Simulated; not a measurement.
# Si3Ag3Ca3, PBE: a self-consistent calculation at fixed positions

Program: an electronic-structure code (development build), plane waves with its own PAW datasets. The cell is a known structure type with other elements put in, then strained and with its atoms displaced. It was generated, and needn't be a real material.

## Input

Lengths are in Å, energies in eV and positions fractional. Keys for the starting density, mixing and convergence are left out.

```yaml
crystal:
  lattice:
    - [6.847516, 0.033551, 0.002099]
    - [-3.394702, 5.924196, -0.032832]
    - [0.001244, -0.021743, 4.028962]
  atoms:
    - { symbol: Si, position: [0.340809, 0.655896, 0.006335] }
    - { symbol: Si, position: [0.675596, 0.334178, 0.014981] }
    - { symbol: Ag, position: [0.254232, 0.012381, 0.005342] }
    - { symbol: Ag, position: [0.753225, 0.758126, 0.991951] }
    - { symbol: Ag, position: [0.992787, 0.241613, 0.00573] }
    - { symbol: Ca, position: [0.593609, 0.002276, 0.50923] }
    - { symbol: Ca, position: [0.408795, 0.415051, 0.484023] }
    - { symbol: Ca, position: [0.986084, 0.57981, 0.491406] }
    - { symbol: Si, position: [0.998859, 0.004625, 0.503709] }
kpoints:
  mp_grid: { grid: [3, 3, 5], shift: [0.0, 0.5, 0.5] }
magnetization:
  spin_polarized: false
scf:
  occupations: { method: fermi_dirac, width: 0.0279 }
  lower_state_search: "off"
hamiltonian:
  pseudopotentials: { kind: paw }
  xc: pbe
basis:
  ecutwfc: 420
```

## Result

- Free energy: -30131.2667 eV per cell, -3347.9185 eV per atom (its zero depends on the PAW datasets)
- Energy extrapolated to zero smearing: -30131.2601 eV per cell
- Valence electrons: 99
- k-points at the start of the run: 23
- Spin: not polarised

Electrons near each atom are the smooth valence density's integral over a sphere (radii in Å: Si 1.40, Ag 1.40, Ca 1.40). The spheres may overlap, only waves up to 11 Å⁻¹ are summed, and the values aren't ionic charges.

| Atom | Electrons |
|---|---|
| Si 1 | 3.38 |
| Si 2 | 3.44 |
| Ag 3 | 18.21 |
| Ag 4 | 18.28 |
| Ag 5 | 18.31 |
| Ca 6 | 8.68 |
| Ca 7 | 8.70 |
| Ca 8 | 8.66 |
| Si 9 | 3.47 |

Long-wave Fourier components of the smooth valence density, as its integral over the cell times exp(-iG·r), in electrons:

| h k l | d, Å | Re | Im |
|---|---|---|---|
| 1 0 0 | 5.958 | 11.1 | 1.78 |
| 0 1 0 | 5.941 | 12.2 | -1.86 |
| 1 -1 0 | 5.908 | 12.4 | 1.09 |
| 0 0 1 | 4.029 | 25.8 | -1.20 |
| 1 1 0 | 3.443 | -17.3 | -14.9 |
| 2 -1 0 | 3.424 | -17.3 | 13.5 |
| 1 -2 0 | 3.414 | -14.1 | -14.9 |
| 0 1 -1 | 3.351 | 17.9 | -1.70 |
| 1 0 -1 | 3.345 | 16.3 | 0.48 |
| 1 -1 1 | 3.338 | 15.2 | 0.47 |
| 1 0 1 | 3.330 | 13.1 | -0.40 |
| 1 -1 -1 | 3.319 | 16.0 | 0.16 |
| 0 1 1 | 3.318 | 15.0 | 0.07 |
| 2 0 0 | 2.979 | -2.74 | 3.38 |

This state isn't known to be the ground state.
